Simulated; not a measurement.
# TbIrO6Ba2, PBE: a self-consistent calculation at fixed positions

Program: an electronic-structure code (development build), plane waves with its own PAW datasets. The cell is strained, with displaced atoms. It was generated, and needn't be a real material.

## Input

Lengths are in Å, energies in eV and positions fractional. Keys for the starting density, mixing and convergence are left out.

```yaml
crystal:
  lattice:
    - [-0.00226, 4.171375, 4.173724]
    - [4.18395, 0.001446, 4.170017]
    - [4.187266, 4.170984, -0.00187]
  atoms:
    - { symbol: Tb, position: [0.4919, 0.476283, 0.500436] }
    - { symbol: Ir, position: [0.00633, 0.98267, 0.99383] }
    - { symbol: O, position: [0.798074, 0.219475, 0.254403] }
    - { symbol: O, position: [0.218899, 0.767186, 0.24473] }
    - { symbol: O, position: [0.254278, 0.740082, 0.7944] }
    - { symbol: O, position: [0.771409, 0.281346, 0.76201] }
    - { symbol: O, position: [0.228415, 0.229647, 0.800643] }
    - { symbol: O, position: [0.763187, 0.781588, 0.225604] }
    - { symbol: Ba, position: [0.248887, 0.255642, 0.240203] }
    - { symbol: Ba, position: [0.797326, 0.739286, 0.695479] }
kpoints:
  mp_grid: { grid: [4, 4, 4], shift: [0.5, 0.5, 0.0] }
magnetization:
  spin_polarized: false
scf:
  occupations: { method: fermi_dirac }
  lower_state_search: "off"
hamiltonian:
  pseudopotentials: { kind: paw }
  xc: pbe
basis:
  ecutwfc: 420
```

## Result

- Free energy: -37184.7466 eV per cell, -3718.4747 eV per atom (its zero depends on the PAW datasets)
- Energy extrapolated to zero smearing: -37184.3301 eV per cell
- Valence electrons: 92
- k-points at the start of the run: 32
- Spin: not polarised

Electrons near each atom are the smooth valence density's integral over a sphere (radii in Å: Tb 1.40, Ir 1.40, O 0.95, Ba 1.40). The spheres may overlap, only waves up to 11 Å⁻¹ are summed, and the values aren't ionic charges.

| Atom | Electrons |
|---|---|
| Tb 1 | 17.17 |
| Ir 2 | 16.89 |
| O 3 | 5.68 |
| O 4 | 5.73 |
| O 5 | 5.72 |
| O 6 | 5.67 |
| O 7 | 5.71 |
| O 8 | 5.72 |
| Ba 9 | 7.39 |
| Ba 10 | 7.43 |

Long-wave Fourier components of the smooth valence density, as the integral over the cell of the density times exp(-iG·r), in electrons:

| h k l | d, Å | Re | Im |
|---|---|---|---|
| 1 0 0 | 4.825 | 4.51 | -1.68 |
| 0 0 1 | 4.825 | 0.88 | -0.22 |
| 1 1 1 | 4.822 | 2.62 | -2.11 |
| 0 1 0 | 4.819 | -0.45 | -0.75 |
| 0 1 1 | 4.187 | 26.2 | -1.23 |
| 1 1 0 | 4.173 | 26.0 | 3.54 |
| 1 0 1 | 4.170 | 25.7 | -3.91 |
| 1 0 -1 | 2.958 | 18.9 | -2.68 |
| 1 1 2 | 2.955 | 19.0 | 8.30 |
| 1 -1 0 | 2.954 | 19.1 | -2.13 |
| 1 2 1 | 2.954 | 17.4 | 5.78 |
| 2 1 1 | 2.950 | 18.7 | 1.42 |
| 0 1 -1 | 2.949 | 18.9 | 4.43 |
| 0 1 2 | 2.524 | 0.49 | 0.44 |

This state isn't known to be the ground state. Spin polarisation was switched off, and a magnetic state may lie much lower.
